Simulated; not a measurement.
# SbSe4Na3, r2SCAN: a self-consistent calculation at fixed positions

Program: an electronic-structure code (development build), plane waves with its own PAW datasets. The cell is strained, with displaced atoms. It was generated, and needn't be a real material.

## Input

Lengths are in Å, energies in eV and positions fractional. Keys for the starting density, mixing and convergence are left out.

```yaml
crystal:
  lattice:
    - [-3.856814, 3.850257, 3.835777]
    - [3.831729, -3.889716, 3.85015]
    - [3.902974, 3.935876, -3.875236]
  atoms:
    - { symbol: Sb, position: [0.977285, 0.989081, 0.969525] }
    - { symbol: Se, position: [0.369888, 0.365987, 0.377153] }
    - { symbol: Se, position: [0.633851, 0.01378, 0.021658] }
    - { symbol: Se, position: [0.995293, 0.994543, 0.638848] }
    - { symbol: Se, position: [0.011472, 0.623624, 0.003988] }
    - { symbol: Na, position: [0.996238, 0.494827, 0.500384] }
    - { symbol: Na, position: [0.502895, 0.988259, 0.509011] }
    - { symbol: Na, position: [0.512315, 0.513613, 0.007859] }
kpoints:
  mp_grid: { grid: [4, 4, 3], shift: [0.5, 0.0, 0.5] }
magnetization:
  spin_polarized: false
scf:
  occupations: { method: gaussian, width: 0.0816 }
  lower_state_search: "off"
hamiltonian:
  pseudopotentials: { kind: paw }
  xc: r2scan
basis:
  ecutwfc: 500
```

## Result

- Free energy: -32883.9393 eV per cell, -4110.4924 eV per atom (its zero depends on the PAW datasets)
- Energy extrapolated to zero smearing: -32883.9393 eV per cell
- Valence electrons: 106
- k-points at the start of the run: 24
- Spin: not polarised

Electrons near each atom are the smooth valence density's integral over a sphere (radii in Å: Sb 1.40, Se 1.40, Na 1.40). The spheres may overlap, only waves up to 11 Å⁻¹ are summed, and the values aren't ionic charges.

| Atom | Electrons |
|---|---|
| Sb 1 | 13.22 |
| Se 2 | 14.95 |
| Se 3 | 15.03 |
| Se 4 | 15.17 |
| Se 5 | 14.96 |
| Na 6 | 8.16 |
| Na 7 | 8.15 |
| Na 8 | 8.15 |

Long-wave Fourier components of the smooth valence density, as the integral over the cell of the density times exp(-iG·r), in electrons:

| h k l | d, Å | Re | Im |
|---|---|---|---|
| 0 0 1 | 5.520 | 13.1 | 1.05 |
| 0 1 -1 | 5.497 | 13.6 | -1.71 |
| 1 0 -1 | 5.469 | 13.1 | -2.20 |
| 1 -1 0 | 5.455 | 11.5 | 1.86 |
| 1 0 0 | 5.442 | 13.4 | 2.28 |
| 0 1 0 | 5.434 | 13.0 | 0.45 |
| 1 -1 1 | 3.893 | -3.26 | 4.21 |
| 1 -1 -1 | 3.867 | -4.46 | -2.77 |
| 1 1 -1 | 3.843 | -0.65 | -1.09 |
| 0 1 -2 | 3.195 | -6.60 | 26.3 |
| 1 0 -2 | 3.182 | -6.97 | 21.9 |
| 1 1 -2 | 3.171 | -6.08 | 23.8 |
| 1 0 1 | 3.166 | -0.95 | 31.4 |
| 1 -2 1 | 3.163 | -0.23 | 27.7 |

This state isn't known to be the ground state.
